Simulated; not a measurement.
# RbZn4As3, r2SCAN0: a self-consistent calculation at fixed positions

Program: an electronic-structure code (development build), plane waves with its own PAW datasets. The cell is a known structure type with other elements put in, at an estimated volume, with no exact symmetry. It was generated, and needn't be a real material.

## Input

Lengths are in Å, energies in eV and positions fractional. Keys for the starting density, mixing and convergence are left out.

```yaml
crystal:
  lattice:
    - [4.14453654, 0.02077531, -0.00673845]
    - [0.02077531, 4.22423224, -0.04643711]
    - [-0.01672826, -0.11527471, 10.01368914]
  atoms:
    - { symbol: Rb, position: [0.991107, 0.994713, 0.498736] }
    - { symbol: Zn, position: [0.066048, 0.427053, 0.170973] }
    - { symbol: Zn, position: [0.487775, 0.988027, 0.16025] }
    - { symbol: Zn, position: [0.983393, 0.475369, 0.825589] }
    - { symbol: Zn, position: [0.515476, 0.026315, 0.825786] }
    - { symbol: As, position: [0.472637, 0.477777, 0.313523] }
    - { symbol: As, position: [0.548195, 0.496402, 0.7089] }
    - { symbol: As, position: [0.035502, 0.962188, 0.984641] }
kpoints:
  mp_grid: { grid: [3, 3, 1], shift: [0, 0, 0] }
magnetization:
  spin_polarized: false
scf:
  occupations: { method: fermi_dirac }
hamiltonian:
  pseudopotentials: { kind: paw }
  xc: r2scan0
basis:
  ecutwfc: 500
```

## Result

The hybrid ran on the mesh above. Its free energy and density were then corrected to a 4×4×2 mesh, by adding the change that an r2SCAN run showed between the two meshes.

- Free energy: -31167.9260 eV per cell, -3895.9908 eV per atom (its zero depends on the PAW datasets)
- Valence electrons: 102
- k-points at the start of the run: 5
- Spin: not polarised

Electrons near each atom are the smooth valence density's integral over a sphere (radii in Å: Rb 1.40, Zn 1.40, As 1.40). The spheres may overlap, only waves up to 11 Å⁻¹ are summed, and the values aren't ionic charges.

| Atom | Electrons |
|---|---|
| Rb 1 | 7.47 |
| Zn 2 | 11.30 |
| Zn 3 | 11.17 |
| Zn 4 | 11.47 |
| Zn 5 | 11.36 |
| As 6 | 14.22 |
| As 7 | 14.46 |
| As 8 | 14.22 |

Long-wave Fourier components of the smooth valence density, as its integral over the cell times exp(-iG·r), in electrons:

| h k l | d, Å | Re | Im |
|---|---|---|---|
| 0 0 1 | 10.012 | 19.0 | 2.59 |
| 0 0 2 | 5.006 | -23.1 | 4.27 |
| 0 1 0 | 4.223 | -5.74 | -5.68 |
| 1 0 0 | 4.144 | -6.86 | -3.51 |
| 0 1 -1 | 3.923 | 16.4 | 0.43 |
| 0 1 1 | 3.860 | 12.5 | 0.10 |
| 1 0 -1 | 3.833 | 22.9 | -5.54 |
| 1 0 1 | 3.825 | 1.62 | -3.11 |
| 0 0 3 | 3.337 | -12.0 | -3.64 |
| 0 1 -2 | 3.264 | 32.0 | 8.89 |
| 1 0 -2 | 3.197 | 31.6 | -3.10 |
| 0 1 2 | 3.193 | 31.6 | 5.74 |
| 1 0 2 | 3.187 | 28.2 | -1.55 |
| 1 1 0 | 2.973 | 0.54 | -0.82 |

This state isn't known to be the ground state.
